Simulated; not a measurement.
# In2Fe2O6, BLYP: a self-consistent calculation at fixed positions

Program: an electronic-structure code (development build), plane waves with its own PAW datasets. The cell matches entry 2009424 of the Crystallography Open Database, at 1.019 times its volume per atom.

## Input

Lengths are in Å, energies in eV and positions fractional. Keys for the starting density, mixing and convergence are left out.

```yaml
crystal:
  lattice:
    - [3.347649, 0.0, 0.0]
    - [-1.673824, 2.899152, 0.0]
    - [0.0, 0.0, 12.250563]
  atoms:
    - { symbol: In, position: [0.0, 0.0, 0.0] }
    - { symbol: In, position: [0.0, 0.0, 0.5] }
    - { symbol: Fe, position: [0.66667, 0.33333, 0.25] }
    - { symbol: Fe, position: [0.33333, 0.66667, 0.75] }
    - { symbol: O, position: [0.66667, 0.33333, 0.085] }
    - { symbol: O, position: [0.33333, 0.66667, 0.585] }
    - { symbol: O, position: [0.66667, 0.33333, 0.415] }
    - { symbol: O, position: [0.33333, 0.66667, 0.915] }
    - { symbol: O, position: [0.0, 0.0, 0.25] }
    - { symbol: O, position: [0.0, 0.0, 0.75] }
kpoints:
  mp_grid: { grid: [6, 6, 2], shift: [0.0, 0.0, 0.0] }
magnetization:
  spin_polarized: false
scf:
  occupations: { method: fermi_dirac }
  lower_state_search: "off"
hamiltonian:
  pseudopotentials: { kind: paw }
  xc: blyp
basis:
  ecutwfc: 420
```

## Result

- Free energy: -23617.9453 eV per cell, -2361.7945 eV per atom (its zero depends on the PAW datasets)
- Energy extrapolated to zero smearing: -23617.7484 eV per cell
- Valence electrons: 94
- k-points at the start of the run: 14
- Spin: not polarised

Electrons near each atom are the smooth valence density's integral over a sphere (radii in Å: In 1.40, Fe 1.40, O 0.95). The spheres may overlap, only waves up to 11 Å⁻¹ are summed, and the values aren't ionic charges.

| Atom | Electrons |
|---|---|
| In 1 | 11.61 |
| In 2 | 11.61 |
| Fe 3 | 16.10 |
| Fe 4 | 16.10 |
| O 5 | 5.69 |
| O 6 | 5.69 |
| O 7 | 5.69 |
| O 8 | 5.69 |
| O 9 | 5.63 |
| O 10 | 5.63 |

Long-wave Fourier components of the smooth valence density, as its integral over the cell times exp(-iG·r), in electrons:

| h k l | d, Å | Re | Im |
|---|---|---|---|
| 0 0 2 | 6.125 | -7.15 | 0.00 |
| 0 0 4 | 3.063 | 37.2 | 0.00 |
| 0 1 0 | 2.899 | 3.44 | 0.00 |
| 1 0 0 | 2.899 | 3.44 | 0.00 |
| 1 -1 0 | 2.899 | 3.44 | 0.00 |
| 0 1 1 | 2.821 | -26.6 | 0.00 |
| 0 1 -1 | 2.821 | 26.6 | 0.00 |
| 1 0 1 | 2.821 | 26.6 | 0.00 |
| 1 0 -1 | 2.821 | -26.6 | 0.00 |
| 1 -1 1 | 2.821 | -26.6 | 0.00 |
| 1 -1 -1 | 2.821 | 26.6 | 0.00 |
| 0 1 2 | 2.620 | 11.7 | 0.00 |
| 0 1 -2 | 2.620 | 11.7 | 0.00 |
| 1 0 2 | 2.620 | 11.7 | 0.00 |

This state isn't known to be the ground state.
